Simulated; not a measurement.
# Hg2I2, Hartree-Fock: a self-consistent calculation at fixed positions

Program: an electronic-structure code (development build), plane waves with its own PAW datasets. The cell matches entry 2233659 of the Crystallography Open Database, at 0.991 times its volume per atom.

## Input

Lengths are in Å, energies in eV and positions fractional. Keys for the starting density, mixing and convergence are left out.

```yaml
crystal:
  lattice:
    - [0.0, 4.882429, 0.0]
    - [4.882429, 0.0, 0.0]
    - [2.441214, 2.441214, -5.806695]
  atoms:
    - { symbol: Hg, position: [0.11118, 0.11118, 0.77764] }
    - { symbol: Hg, position: [0.88882, 0.88882, 0.22236] }
    - { symbol: I, position: [0.34524, 0.34524, 0.30952] }
    - { symbol: I, position: [0.65476, 0.65476, 0.69048] }
kpoints:
  mp_grid: { grid: [2, 2, 2], shift: [0, 0, 0] }
magnetization:
  spin_polarized: false
scf:
  occupations: { method: fermi_dirac }
hamiltonian:
  pseudopotentials: { kind: paw }
  xc: hf
basis:
  ecutwfc: 420
```

## Result

The hybrid ran on the mesh above. Its free energy and density were then corrected to a 4×4×3 mesh, by adding the change that a PBE run showed between the two meshes.

- Free energy: -42265.7918 eV per cell, -10566.4479 eV per atom (its zero depends on the PAW datasets)
- Valence electrons: 74
- k-points at the start of the run: 4
- Spin: not polarised

Electrons near each atom are the smooth valence density's integral over a sphere (radii in Å: Hg 1.40, I 1.40). The spheres may overlap, only waves up to 11 Å⁻¹ are summed, and the values aren't ionic charges.

| Atom | Electrons |
|---|---|
| Hg 1 | 18.53 |
| Hg 2 | 18.53 |
| I 3 | 15.17 |
| I 4 | 15.17 |

Long-wave Fourier components of the smooth valence density, as its integral over the cell times exp(-iG·r), in electrons:

| h k l | d, Å | Re | Im |
|---|---|---|---|
| 0 0 1 | 5.807 | -4.55 | 0.00 |
| 0 1 0 | 4.501 | 9.54 | 0.00 |
| 0 1 1 | 4.501 | 9.54 | 0.00 |
| 1 0 0 | 4.501 | 9.54 | 0.00 |
| 1 0 1 | 4.501 | 9.54 | 0.00 |
| 1 -1 0 | 3.452 | 50.4 | 0.00 |
| 1 1 1 | 3.452 | 50.4 | 0.00 |
| 0 1 2 | 3.033 | 7.50 | 0.00 |
| 0 1 -1 | 3.033 | 7.50 | 0.00 |
| 1 0 2 | 3.033 | 7.50 | 0.00 |
| 1 0 -1 | 3.033 | 7.50 | 0.00 |
| 1 -1 1 | 2.967 | -2.94 | 0.00 |
| 1 -1 -1 | 2.967 | -2.94 | 0.00 |
| 1 1 0 | 2.967 | -2.94 | 0.00 |

This state isn't known to be the ground state.
